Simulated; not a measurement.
# Bi4I4S4, LDA: a self-consistent calculation at fixed positions

Program: an electronic-structure code (development build), plane waves with its own PAW datasets. The cell is a known structure type with other elements put in, then strained and with its atoms displaced. It was generated, and needn't be a real material.

## Input

Lengths are in Å, energies in eV and positions fractional. Keys for the starting density, mixing and convergence are left out.

```yaml
crystal:
  lattice:
    - [8.577835, 0.103112, 0.051969]
    - [0.05004, 4.032839, -0.001221]
    - [0.063187, -0.003058, 10.225176]
  atoms:
    - { symbol: Bi, position: [0.880877, 0.251651, 0.371462] }
    - { symbol: Bi, position: [0.629747, 0.751489, 0.871591] }
    - { symbol: Bi, position: [0.37341, 0.255642, 0.131845] }
    - { symbol: Bi, position: [0.126911, 0.749824, 0.623615] }
    - { symbol: I, position: [0.019299, 0.769342, 0.154037] }
    - { symbol: I, position: [0.494429, 0.254119, 0.679838] }
    - { symbol: I, position: [0.519151, 0.732763, 0.330052] }
    - { symbol: I, position: [0.985032, 0.246812, 0.837049] }
    - { symbol: S, position: [0.174926, 0.238619, 0.451958] }
    - { symbol: S, position: [0.332387, 0.743302, 0.942574] }
    - { symbol: S, position: [0.663228, 0.252872, 0.046838] }
    - { symbol: S, position: [0.839513, 0.75172, 0.546618] }
kpoints:
  mp_grid: { grid: [2, 5, 2], shift: [0.5, 0.5, 0.5] }
magnetization:
  spin_polarized: false
scf:
  occupations: { method: fermi_dirac }
  lower_state_search: "off"
hamiltonian:
  pseudopotentials: { kind: paw }
  xc: lda
basis:
  ecutwfc: 420
```

## Result

- Free energy: -81249.7654 eV per cell, -6770.8138 eV per atom (its zero depends on the PAW datasets)
- Energy extrapolated to zero smearing: -81249.7653 eV per cell
- Valence electrons: 152
- k-points at the start of the run: 10
- Spin: not polarised

Electrons near each atom are the smooth valence density's integral over a sphere (radii in Å: Bi 1.40, I 1.40, S 1.32). The spheres may overlap, only waves up to 11 Å⁻¹ are summed, and the values aren't ionic charges.

| Atom | Electrons |
|---|---|
| Bi 1 | 12.67 |
| Bi 2 | 12.72 |
| Bi 3 | 12.67 |
| Bi 4 | 12.70 |
| I 5 | 15.06 |
| I 6 | 15.10 |
| I 7 | 15.08 |
| I 8 | 15.07 |
| S 9 | 5.23 |
| S 10 | 5.18 |
| S 11 | 5.24 |
| S 12 | 5.24 |

Long-wave Fourier components of the smooth valence density, as its integral over the cell times exp(-iG·r), in electrons:

| h k l | d, Å | Re | Im |
|---|---|---|---|
| 0 0 1 | 10.225 | 2.30 | 0.76 |
| 1 0 0 | 8.575 | 0.40 | 0.31 |
| 1 0 1 | 6.610 | -5.79 | -0.23 |
| 1 0 -1 | 6.531 | -3.42 | 0.35 |
| 0 0 2 | 5.112 | -14.8 | 0.95 |
| 1 0 2 | 4.415 | -20.6 | -1.84 |
| 1 0 -2 | 4.368 | 31.2 | 0.69 |
| 2 0 0 | 4.288 | 42.3 | -2.62 |
| 0 1 0 | 4.032 | -0.21 | -0.17 |
| 2 0 1 | 3.971 | 18.3 | 0.32 |
| 2 0 -1 | 3.937 | -15.5 | 0.00 |
| 0 1 -1 | 3.752 | -8.19 | -0.41 |
| 0 1 1 | 3.750 | 10.5 | -0.14 |
| 1 1 0 | 3.684 | 3.79 | 0.04 |

This state isn't known to be the ground state.
